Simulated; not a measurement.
# Co2Br2, a composed functional: a self-consistent calculation at fixed positions

Program: an electronic-structure code (development build), plane waves with its own PAW datasets. The cell is a known structure type with other elements put in, at an estimated volume. It was generated, and needn't be a real material.

## Input

Lengths are in Å, energies in eV and positions fractional. Keys for the starting density, mixing and convergence are left out.

```yaml
crystal:
  lattice:
    - [1.97634658, 3.42312927, 0.0]
    - [-1.97634658, 3.42312927, 0.0]
    - [0.0, 0.0, 6.48397363]
  atoms:
    - { symbol: Co, position: [0.33333, 0.33334, 0.0] }
    - { symbol: Co, position: [0.66666, 0.66667, 0.5] }
    - { symbol: Br, position: [0.33333, 0.33334, 0.385] }
    - { symbol: Br, position: [0.66666, 0.66667, 0.885] }
kpoints:
  mp_grid: { grid: [5, 5, 3], shift: [0.0, 0.0, 0.0] }
magnetization:
  spin_polarized: false
scf:
  occupations: { method: tetrahedron }
  lower_state_search: "off"
hamiltonian:
  pseudopotentials: { kind: paw }
  xc: { exchange: r2scan, correlation: pbe }
basis:
  ecutwfc: 500
```

## Result

- Free energy: -15843.8186 eV per cell, -3960.9547 eV per atom (its zero depends on the PAW datasets)
- Valence electrons: 48
- k-points at the start of the run: 10
- Spin: not polarised

Electrons near each atom are the smooth valence density's integral over a sphere (radii in Å: Co 1.39, Br 1.40). The spheres may overlap, only waves up to 11 Å⁻¹ are summed, and the values aren't ionic charges.

| Atom | Electrons |
|---|---|
| Co 1 | 16.46 |
| Co 2 | 16.46 |
| Br 3 | 6.25 |
| Br 4 | 6.25 |

Long-wave Fourier components of the smooth valence density, as its integral over the cell times exp(-iG·r), in electrons:

| h k l | d, Å | Re | Im |
|---|---|---|---|
| 1 1 0 | 3.423 | -16.9 | 0.00 |
| 0 1 0 | 3.423 | -16.9 | 0.00 |
| 1 0 0 | 3.423 | -16.9 | 0.00 |
| 0 0 2 | 3.242 | 27.0 | 6.36 |
| 0 1 1 | 3.027 | -3.26 | -18.3 |
| 0 1 -1 | 3.027 | 3.26 | -18.3 |
| 1 0 1 | 3.027 | -3.26 | -18.3 |
| 1 0 -1 | 3.027 | 3.26 | -18.3 |
| 1 1 1 | 3.027 | 3.26 | 18.3 |
| 1 1 -1 | 3.027 | -3.26 | 18.3 |
| 0 1 2 | 2.354 | -11.2 | -1.52 |
| 0 1 -2 | 2.354 | -11.2 | 1.52 |
| 1 0 2 | 2.354 | -11.2 | -1.52 |
| 1 0 -2 | 2.354 | -11.2 | 1.52 |

This state isn't known to be the ground state.
